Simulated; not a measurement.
# Ge2Ga6, a composed functional: a self-consistent calculation at fixed positions

Program: an electronic-structure code (development build), plane waves with its own PAW datasets. The cell is a known structure type with other elements put in, at an estimated volume. It was generated, and needn't be a real material.

## Input

Lengths are in Å, energies in eV and positions fractional. Keys for the starting density, mixing and convergence are left out.

```yaml
crystal:
  lattice:
    - [2.949186, 5.108135, 0.0]
    - [-2.949186, 5.108135, 0.0]
    - [0.0, 0.0, 4.702698]
  atoms:
    - { symbol: Ge, position: [0.3333, 0.3334, 0.25] }
    - { symbol: Ge, position: [0.6666, 0.6667, 0.75] }
    - { symbol: Ga, position: [0.833, 0.833, 0.25] }
    - { symbol: Ga, position: [0.167, 0.666, 0.75] }
    - { symbol: Ga, position: [0.334, 0.833, 0.25] }
    - { symbol: Ga, position: [0.167, 0.167, 0.75] }
    - { symbol: Ga, position: [0.833, 0.334, 0.25] }
    - { symbol: Ga, position: [0.666, 0.167, 0.75] }
kpoints:
  mp_grid: { grid: [2, 2, 3], shift: [0, 0, 0] }
magnetization:
  spin_polarized: false
scf:
  occupations: { method: fermi_dirac }
hamiltonian:
  pseudopotentials: { kind: paw }
  xc: { exchange: pbesol, correlation: pbesol, exx: { coeff: 0.143 } }
basis:
  ecutwfc: 420
```

## Result

The hybrid ran on the mesh above. Its free energy and density were then corrected to a 4×4×4 mesh, by adding the change that a PBEsol run showed between the two meshes.

- Free energy: -31020.1214 eV per cell, -3877.5152 eV per atom (its zero depends on the PAW datasets)
- Valence electrons: 106
- k-points at the start of the run: 6
- Spin: not polarised

Electrons near each atom are the smooth valence density's integral over a sphere (radii in Å: Ge 1.40, Ga 1.40). The spheres may overlap, only waves up to 11 Å⁻¹ are summed, and the values aren't ionic charges.

| Atom | Electrons |
|---|---|
| Ge 1 | 12.73 |
| Ge 2 | 12.73 |
| Ga 3 | 11.86 |
| Ga 4 | 11.86 |
| Ga 5 | 11.86 |
| Ga 6 | 11.86 |
| Ga 7 | 11.86 |
| Ga 8 | 11.86 |

Long-wave Fourier components of the smooth valence density, as its integral over the cell times exp(-iG·r), in electrons:

| h k l | d, Å | Re | Im |
|---|---|---|---|
| 0 1 0 | 5.108 | -0.98 | 0.00 |
| 1 0 0 | 5.108 | -0.98 | 0.00 |
| 1 1 0 | 5.108 | -0.98 | 0.00 |
| 0 1 1 | 3.460 | -1.05 | 0.01 |
| 0 1 -1 | 3.460 | 1.05 | -0.01 |
| 1 0 1 | 3.460 | -1.05 | -0.01 |
| 1 0 -1 | 3.460 | 1.05 | 0.01 |
| 1 1 1 | 3.460 | 1.05 | 0.00 |
| 1 1 -1 | 3.460 | -1.05 | 0.00 |
| 1 -1 0 | 2.949 | 1.14 | 0.01 |
| 1 2 0 | 2.949 | 1.14 | -0.01 |
| 2 1 0 | 2.949 | 1.14 | 0.01 |
| 0 2 0 | 2.554 | -33.4 | 0.01 |
| 2 0 0 | 2.554 | -33.4 | -0.01 |

This state isn't known to be the ground state.
